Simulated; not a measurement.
# Nb2O4Na2, PBEsol: a self-consistent calculation at fixed positions

Program: an electronic-structure code (development build), plane waves with its own PAW datasets. The cell matches entry 1542166 of the Crystallography Open Database, at 0.985 times its volume per atom.

## Input

Lengths are in Å, energies in eV and positions fractional. Keys for the starting density, mixing and convergence are left out.

```yaml
crystal:
  lattice:
    - [2.93975, 0.0, 0.0]
    - [-1.469875, 2.545904, 0.0]
    - [0.0, 0.0, 11.586895]
  atoms:
    - { symbol: Nb, position: [0.6667, 0.3333, 0.25], spin: 1, spin_axis: [0.0031, 0.98526, -0.17106] }
    - { symbol: Nb, position: [0.3334, 0.6667, 0.75], spin: 1, spin_axis: [-0.72423, -0.38335, -0.57318] }
    - { symbol: O, position: [0.3333, 0.6667, 0.1418] }
    - { symbol: O, position: [0.6666, 0.3333, 0.6418] }
    - { symbol: O, position: [0.3333, 0.6667, 0.3582] }
    - { symbol: O, position: [0.6667, 0.3334, 0.8582] }
    - { symbol: Na, position: [0.0, 0.0, 0.0] }
    - { symbol: Na, position: [0.0, 0.0, 0.5] }
kpoints:
  mp_grid: { grid: [7, 7, 2], shift: [0.0, 0.0, 0.0] }
magnetization:
  noncollinear: true
  spin_orbit: false
scf:
  occupations: { method: fermi_dirac }
hamiltonian:
  pseudopotentials: { kind: paw }
  xc: pbesol
basis:
  ecutwfc: 420
```

## Result

- Free energy: -14194.2515 eV per cell, -1774.2814 eV per atom (its zero depends on the PAW datasets)
- Energy extrapolated to zero smearing: -14194.2514 eV per cell
- Valence electrons: 68
- k-points at the start of the run: 50
- Spin: spinor wavefunctions, with every site's spin moment under 0.01 μB

Electrons near each atom are the smooth valence density's integral over a sphere (radii in Å: Nb 1.40, O 0.95, Na 1.40). The spheres may overlap, only waves up to 11 Å⁻¹ are summed, and the values aren't ionic charges.

| Atom | Electrons |
|---|---|
| Nb 1 | 11.93 |
| Nb 2 | 11.93 |
| O 3 | 5.76 |
| O 4 | 5.76 |
| O 5 | 5.76 |
| O 6 | 5.76 |
| Na 7 | 8.55 |
| Na 8 | 8.55 |

Long-wave Fourier components of the smooth valence density, as its integral over the cell times exp(-iG·r), in electrons:

| h k l | d, Å | Re | Im |
|---|---|---|---|
| 0 0 2 | 5.793 | -9.86 | 0.00 |
| 0 0 4 | 2.897 | 10.3 | 0.00 |
| 0 1 0 | 2.546 | -0.92 | 0.00 |
| 1 0 0 | 2.546 | -0.92 | 0.00 |
| 1 -1 0 | 2.546 | -0.93 | 0.00 |
| 0 1 1 | 2.487 | 1.15 | 0.00 |
| 0 1 -1 | 2.487 | -1.16 | 0.00 |
| 1 0 1 | 2.487 | -1.16 | 0.00 |
| 1 0 -1 | 2.487 | 1.16 | 0.01 |
| 1 -1 1 | 2.487 | 1.16 | 0.01 |
| 1 -1 -1 | 2.487 | -1.16 | -0.01 |
| 0 1 2 | 2.331 | 18.0 | 0.00 |
| 0 1 -2 | 2.331 | 18.0 | 0.00 |
| 1 0 2 | 2.331 | 18.0 | 0.00 |

This state isn't known to be the ground state.
